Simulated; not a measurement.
# ScSi2Co3, PBE: a self-consistent calculation at fixed positions

Program: an electronic-structure code (development build), plane waves with its own PAW datasets. The cell is a known structure type with other elements put in, then strained and with its atoms displaced. It was generated, and needn't be a real material.

## Input

Lengths are in Å, energies in eV and positions fractional. Keys for the starting density, mixing and convergence are left out.

```yaml
crystal:
  lattice:
    - [5.326846, -0.024402, -0.080455]
    - [-2.684556, 4.553812, 0.19819]
    - [-0.049573, 0.112387, 3.302086]
  atoms:
    - { symbol: Sc, position: [0.016065, 0.994193, 0.016869] }
    - { symbol: Si, position: [0.363379, 0.702106, 0.958265] }
    - { symbol: Si, position: [0.671137, 0.333603, 0.978677] }
    - { symbol: Co, position: [0.540819, 0.013349, 0.495698] }
    - { symbol: Co, position: [0.502783, 0.508673, 0.486569] }
    - { symbol: Co, position: [0.003615, 0.471596, 0.448557] }
kpoints:
  mp_grid: { grid: [4, 4, 6], shift: [0.0, 0.5, 0.5] }
magnetization:
  spin_polarized: false
scf:
  occupations: { method: fermi_dirac }
  lower_state_search: "off"
hamiltonian:
  pseudopotentials: { kind: paw }
  xc: pbe
basis:
  ecutwfc: 420
```

## Result

- Free energy: -18788.8905 eV per cell, -3131.4818 eV per atom (its zero depends on the PAW datasets)
- Energy extrapolated to zero smearing: -18788.8364 eV per cell
- Valence electrons: 70
- k-points at the start of the run: 48
- Spin: not polarised

Electrons near each atom are the smooth valence density's integral over a sphere (radii in Å: Sc 1.40, Si 1.40, Co 1.39). The spheres may overlap, only waves up to 11 Å⁻¹ are summed, and the values aren't ionic charges.

| Atom | Electrons |
|---|---|
| Sc 1 | 9.43 |
| Si 2 | 4.25 |
| Si 3 | 4.19 |
| Co 4 | 17.49 |
| Co 5 | 17.21 |
| Co 6 | 17.17 |

Long-wave Fourier components of the smooth valence density, as its integral over the cell times exp(-iG·r), in electrons:

| h k l | d, Å | Re | Im |
|---|---|---|---|
| 1 -1 0 | 4.607 | -8.53 | 4.94 |
| 1 0 0 | 4.576 | -8.69 | 3.15 |
| 0 1 0 | 4.534 | -8.13 | -2.56 |
| 0 0 1 | 3.295 | -29.5 | -5.85 |
| 1 -1 -1 | 2.760 | 15.3 | -7.90 |
| 0 1 1 | 2.757 | 15.6 | 6.41 |
| 1 0 1 | 2.686 | 16.9 | -6.74 |
| 1 0 -1 | 2.663 | 16.8 | -0.11 |
| 2 -1 0 | 2.663 | -5.75 | -4.01 |
| 1 -2 0 | 2.637 | -5.73 | -5.15 |
| 1 1 0 | 2.620 | -4.20 | 0.57 |
| 1 -1 1 | 2.607 | 16.1 | -3.16 |
| 0 1 -1 | 2.583 | 16.4 | -1.13 |
| 2 -2 0 | 2.304 | 34.9 | -8.27 |

This state isn't known to be the ground state.
